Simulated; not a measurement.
# Ni2La2In4, PBE: a self-consistent calculation at fixed positions

Program: an electronic-structure code (development build), plane waves with its own PAW datasets. The cell is a known structure type with other elements put in, then strained and with its atoms displaced. It was generated, and needn't be a real material.

## Input

Lengths are in Å, energies in eV and positions fractional. Keys for the starting density, mixing and convergence are left out.

```yaml
crystal:
  lattice:
    - [4.308496, -0.002651, -0.00684]
    - [2.157449, -5.175903, -0.007395]
    - [0.011571, -0.005569, -7.265441]
  atoms:
    - { symbol: Ni, position: [0.827639, 0.396569, 0.738762] }
    - { symbol: Ni, position: [0.287888, 0.503166, 0.245363] }
    - { symbol: La, position: [0.115271, 0.864347, 0.739589] }
    - { symbol: La, position: [0.96808, 0.097282, 0.21823] }
    - { symbol: In, position: [0.458164, 0.257789, 0.932065] }
    - { symbol: In, position: [0.617852, 0.7225, 0.47348] }
    - { symbol: In, position: [0.766897, 0.7025, 0.039243] }
    - { symbol: In, position: [0.311095, 0.279043, 0.550429] }
kpoints:
  mp_grid: { grid: [5, 4, 3], shift: [0.5, 0.0, 0.0] }
magnetization:
  spin_polarized: false
scf:
  occupations: { method: fermi_dirac }
  lower_state_search: "off"
hamiltonian:
  pseudopotentials: { kind: paw }
  xc: pbe
basis:
  ecutwfc: 420
```

## Result

- Free energy: -46571.9361 eV per cell, -5821.4920 eV per atom (its zero depends on the PAW datasets)
- Energy extrapolated to zero smearing: -46571.8606 eV per cell
- Valence electrons: 110
- k-points at the start of the run: 31
- Spin: not polarised

Electrons near each atom are the smooth valence density's integral over a sphere (radii in Å: Ni 1.38, La 1.40, In 1.40). The spheres may overlap, only waves up to 11 Å⁻¹ are summed, and the values aren't ionic charges.

| Atom | Electrons |
|---|---|
| Ni 1 | 17.91 |
| Ni 2 | 17.67 |
| La 3 | 8.46 |
| La 4 | 8.36 |
| In 5 | 11.79 |
| In 6 | 11.71 |
| In 7 | 11.70 |
| In 8 | 11.79 |

Long-wave Fourier components of the smooth valence density, as its integral over the cell times exp(-iG·r), in electrons:

| h k l | d, Å | Re | Im |
|---|---|---|---|
| 0 0 1 | 7.265 | -0.17 | 3.82 |
| 0 1 0 | 5.175 | -25.5 | -8.63 |
| 0 1 1 | 4.218 | 13.4 | 1.94 |
| 0 1 -1 | 4.212 | -10.8 | -3.07 |
| 1 1 0 | 3.979 | -6.27 | 2.55 |
| 1 0 0 | 3.976 | -4.53 | 0.39 |
| 0 0 2 | 3.633 | -10.8 | -5.64 |
| 1 1 1 | 3.495 | 21.6 | 8.79 |
| 1 0 1 | 3.491 | -13.5 | 12.9 |
| 1 1 -1 | 3.485 | -17.3 | 10.9 |
| 1 0 -1 | 3.484 | 19.1 | 1.59 |
| 0 1 2 | 2.975 | 14.9 | 11.3 |
| 0 1 -2 | 2.971 | 13.6 | 7.57 |
| 1 2 0 | 2.695 | 11.5 | -6.12 |

This state isn't known to be the ground state.
